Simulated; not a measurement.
# LaNi9Mg2B, PBE: a self-consistent calculation at fixed positions

Program: an electronic-structure code (development build), plane waves with its own PAW datasets. The cell is a crystal's, with a point defect. It was generated, and needn't be a real material.

## Input

Lengths are in Å, energies in eV and positions fractional. Keys for the starting density, mixing and convergence are left out.

```yaml
crystal:
  lattice:
    - [4.860589, 0.002778, 0.001939]
    - [-2.427889, 4.207886, -0.00199]
    - [0.00153, -2.808085, 7.851174]
  atoms:
    - { symbol: La, position: [0.979874, 0.986053, 0.007087] }
    - { symbol: Ni, position: [0.494055, 0.995557, 0.495518] }
    - { symbol: Ni, position: [0.68005, 0.356427, 0.009683] }
    - { symbol: Ni, position: [0.324913, 0.66623, 0.007607] }
    - { symbol: Ni, position: [0.60396, 0.68744, 0.265572] }
    - { symbol: Ni, position: [0.557446, 0.172606, 0.25199] }
    - { symbol: Ni, position: [0.053644, 0.61724, 0.255406] }
    - { symbol: Ni, position: [0.433674, 0.354503, 0.764629] }
    - { symbol: Ni, position: [0.926921, 0.302783, 0.741552] }
    - { symbol: Ni, position: [0.387989, 0.822856, 0.731871] }
    - { symbol: Mg, position: [0.14553, 0.299586, 0.448459] }
    - { symbol: Mg, position: [0.81572, 0.671813, 0.561893] }
    - { symbol: B, position: [0.202177, 0.102191, 0.57925] }
kpoints:
  mp_grid: { grid: [4, 5, 3], shift: [0.5, 0.0, 0.0] }
magnetization:
  spin_polarized: false
scf:
  occupations: { method: fermi_dirac }
  lower_state_search: "off"
hamiltonian:
  pseudopotentials: { kind: paw }
  xc: pbe
basis:
  ecutwfc: 420
```

## Result

- Free energy: -62809.5546 eV per cell, -4831.5042 eV per atom (its zero depends on the PAW datasets)
- Energy extrapolated to zero smearing: -62809.3550 eV per cell
- Valence electrons: 196
- k-points at the start of the run: 30
- Spin: not polarised

Electrons near each atom are the smooth valence density's integral over a sphere (radii in Å: La 1.40, Ni 1.38, Mg 1.40, B 1.15). The spheres may overlap, only waves up to 11 Å⁻¹ are summed, and the values aren't ionic charges.

| Atom | Electrons |
|---|---|
| La 1 | 8.43 |
| Ni 2 | 18.28 |
| Ni 3 | 17.99 |
| Ni 4 | 17.93 |
| Ni 5 | 17.92 |
| Ni 6 | 17.95 |
| Ni 7 | 17.94 |
| Ni 8 | 18.53 |
| Ni 9 | 17.93 |
| Ni 10 | 17.87 |
| Mg 11 | 9.68 |
| Mg 12 | 9.43 |
| B 13 | 3.90 |

Long-wave Fourier components of the smooth valence density, as its integral over the cell times exp(-iG·r), in electrons:

| h k l | d, Å | Re | Im |
|---|---|---|---|
| 0 0 1 | 7.851 | 2.84 | -1.03 |
| 1 0 0 | 4.146 | -38.0 | -0.20 |
| 0 1 -1 | 4.144 | -41.7 | -3.19 |
| 1 -1 0 | 4.141 | -37.1 | -0.50 |
| 1 0 -1 | 3.965 | -15.2 | 0.83 |
| 1 -1 1 | 3.963 | -14.5 | 0.92 |
| 0 1 0 | 3.963 | -18.0 | -1.55 |
| 0 0 2 | 3.925 | -25.6 | -3.34 |
| 1 0 1 | 3.426 | 13.5 | 2.47 |
| 0 1 -2 | 3.425 | 7.54 | 4.76 |
| 1 -1 -1 | 3.422 | 10.6 | -5.07 |
| 1 -1 2 | 3.139 | -0.38 | 4.60 |
| 1 0 -2 | 3.139 | -0.16 | 1.49 |
| 0 1 1 | 3.138 | -4.15 | 1.97 |

This state isn't known to be the ground state.
